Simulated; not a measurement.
# Cd2Br4, Hartree-Fock: a self-consistent calculation at fixed positions

Program: an electronic-structure code (development build), plane waves with its own PAW datasets. The cell is a known structure type with other elements put in, at an estimated volume. It was generated, and needn't be a real material.

## Input

Lengths are in Å, energies in eV and positions fractional. Keys for the starting density, mixing and convergence are left out.

```yaml
crystal:
  lattice:
    - [2.276984, 3.346596, 0.0]
    - [2.276984, -3.346596, 0.0]
    - [0.0, 0.0, -12.276428]
  atoms:
    - { symbol: Cd, position: [0.1687, 0.8313, 0.5041] }
    - { symbol: Cd, position: [0.8313, 0.1687, 0.0041] }
    - { symbol: Br, position: [0.9006, 0.0994, 0.6346] }
    - { symbol: Br, position: [0.0994, 0.9006, 0.1346] }
    - { symbol: Br, position: [0.5637, 0.4363, 0.8733] }
    - { symbol: Br, position: [0.4363, 0.5637, 0.3733] }
kpoints:
  mp_grid: { grid: [3, 3, 1], shift: [0, 0, 0] }
magnetization:
  spin_polarized: false
scf:
  occupations: { method: fermi_dirac }
hamiltonian:
  pseudopotentials: { kind: paw }
  xc: hf
basis:
  ecutwfc: 420
```

## Result

The hybrid ran on the mesh above. Its free energy and density were then corrected to a 5×5×2 mesh, by adding the change that a PBE run showed between the two meshes.

- Free energy: -27375.9661 eV per cell, -4562.6610 eV per atom (its zero depends on the PAW datasets)
- Valence electrons: 68
- k-points at the start of the run: 4
- Spin: not polarised

Electrons near each atom are the smooth valence density's integral over a sphere (radii in Å: Cd 1.40, Br 1.40). The spheres may overlap, only waves up to 11 Å⁻¹ are summed, and the values aren't ionic charges.

| Atom | Electrons |
|---|---|
| Cd 1 | 18.65 |
| Cd 2 | 18.65 |
| Br 3 | 6.21 |
| Br 4 | 6.21 |
| Br 5 | 6.20 |
| Br 6 | 6.20 |

Long-wave Fourier components of the smooth valence density, as the integral over the cell of the density times exp(-iG·r), in electrons:

| h k l | d, Å | Re | Im |
|---|---|---|---|
| 0 0 2 | 6.138 | 33.7 | -1.74 |
| 0 1 0 | 3.765 | 14.0 | 0.00 |
| 1 0 0 | 3.765 | 14.0 | 0.00 |
| 0 1 1 | 3.600 | 4.79 | -25.0 |
| 0 1 -1 | 3.600 | -4.79 | -25.0 |
| 1 0 1 | 3.600 | -4.79 | 25.0 |
| 1 0 -1 | 3.600 | 4.79 | 25.0 |
| 1 -1 0 | 3.347 | -7.84 | 0.00 |
| 1 -1 1 | 3.229 | -0.58 | 16.4 |
| 1 -1 -1 | 3.229 | 0.58 | 16.4 |
| 0 1 2 | 3.209 | 13.1 | -11.9 |
| 0 1 -2 | 3.209 | 13.1 | 11.9 |
| 1 0 2 | 3.209 | 13.1 | -11.9 |
| 1 0 -2 | 3.209 | 13.1 | 11.9 |

This state isn't known to be the ground state.
